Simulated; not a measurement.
# CaTiO2, B3LYP5: a self-consistent calculation at fixed positions

Program: an electronic-structure code (development build), plane waves with its own PAW datasets. The cell is a known structure type with other elements put in, then strained and with its atoms displaced. It was generated, and needn't be a real material.

## Input

Lengths are in Å, energies in eV and positions fractional. Keys for the starting density, mixing and convergence are left out.

```yaml
crystal:
  lattice:
    - [3.147977, -0.036351, -0.002615]
    - [-1.60547, 2.782892, -0.007292]
    - [0.016508, -1.860151, 5.44206]
  atoms:
    - { symbol: Ca, position: [0.488122, 0.972358, 0.483527] }
    - { symbol: Ti, position: [0.974882, 0.996428, 0.010799], spin: 1.0 }
    - { symbol: O, position: [0.186485, 0.485346, 0.761131] }
    - { symbol: O, position: [0.682096, 0.437432, 0.22549] }
kpoints:
  mp_grid: { grid: [7, 7, 4], shift: [0, 0, 0] }
magnetization:
  spin_polarized: true
scf:
  occupations: { method: fermi_dirac }
hamiltonian:
  pseudopotentials: { kind: paw }
  xc: b3lyp5
basis:
  ecutwfc: 420
```

## Result

- Free energy: -5466.1701 eV per cell, -1366.5425 eV per atom (its zero depends on the PAW datasets)
- Energy extrapolated to zero smearing: -5466.1670 eV per cell
- Valence electrons: 34
- k-points at the start of the run: 99
- Spin: collinear
- Total spin moment of the cell: about 1.9 μB

Electrons near each atom are the smooth valence density's integral over a sphere (radii in Å: Ca 1.40, Ti 1.40, O 0.95). The spheres may overlap, only waves up to 11 Å⁻¹ are summed, and the values aren't ionic charges. The spin moments are the program's own, from other spheres that don't overlap.

| Atom | Electrons | Spin moment, μB |
|---|---|---|
| Ca 1 | 8.83 | 0.02 |
| Ti 2 | 11.08 | 1.21 |
| O 3 | 5.74 | 0.04 |
| O 4 | 5.81 | 0.04 |

Long-wave Fourier components of the smooth valence density, as its integral over the cell times exp(-iG·r), in electrons:

| h k l | d, Å | Re | Im |
|---|---|---|---|
| 0 0 1 | 5.436 | 3.25 | -1.43 |
| 0 1 -1 | 2.728 | 1.96 | 0.32 |
| 1 -1 0 | 2.723 | 0.42 | 1.25 |
| 0 0 2 | 2.718 | 3.46 | -0.56 |
| 1 0 0 | 2.670 | 1.44 | 0.63 |
| 1 -1 1 | 2.618 | 3.51 | -1.29 |
| 0 1 0 | 2.613 | 3.64 | -0.97 |
| 1 0 -1 | 2.574 | 3.68 | -1.64 |
| 0 1 -2 | 2.295 | 17.2 | 1.93 |
| 1 -1 -1 | 2.285 | 16.9 | 1.20 |
| 1 0 1 | 2.251 | 16.3 | 4.40 |
| 1 -1 2 | 2.110 | 0.85 | -0.55 |
| 0 1 1 | 2.102 | 0.01 | -1.77 |
| 1 0 -2 | 2.088 | -0.13 | 1.55 |

This state isn't known to be the ground state. A hybrid can settle in a wrong state on a partly filled d or f shell, so these values are doubtful.
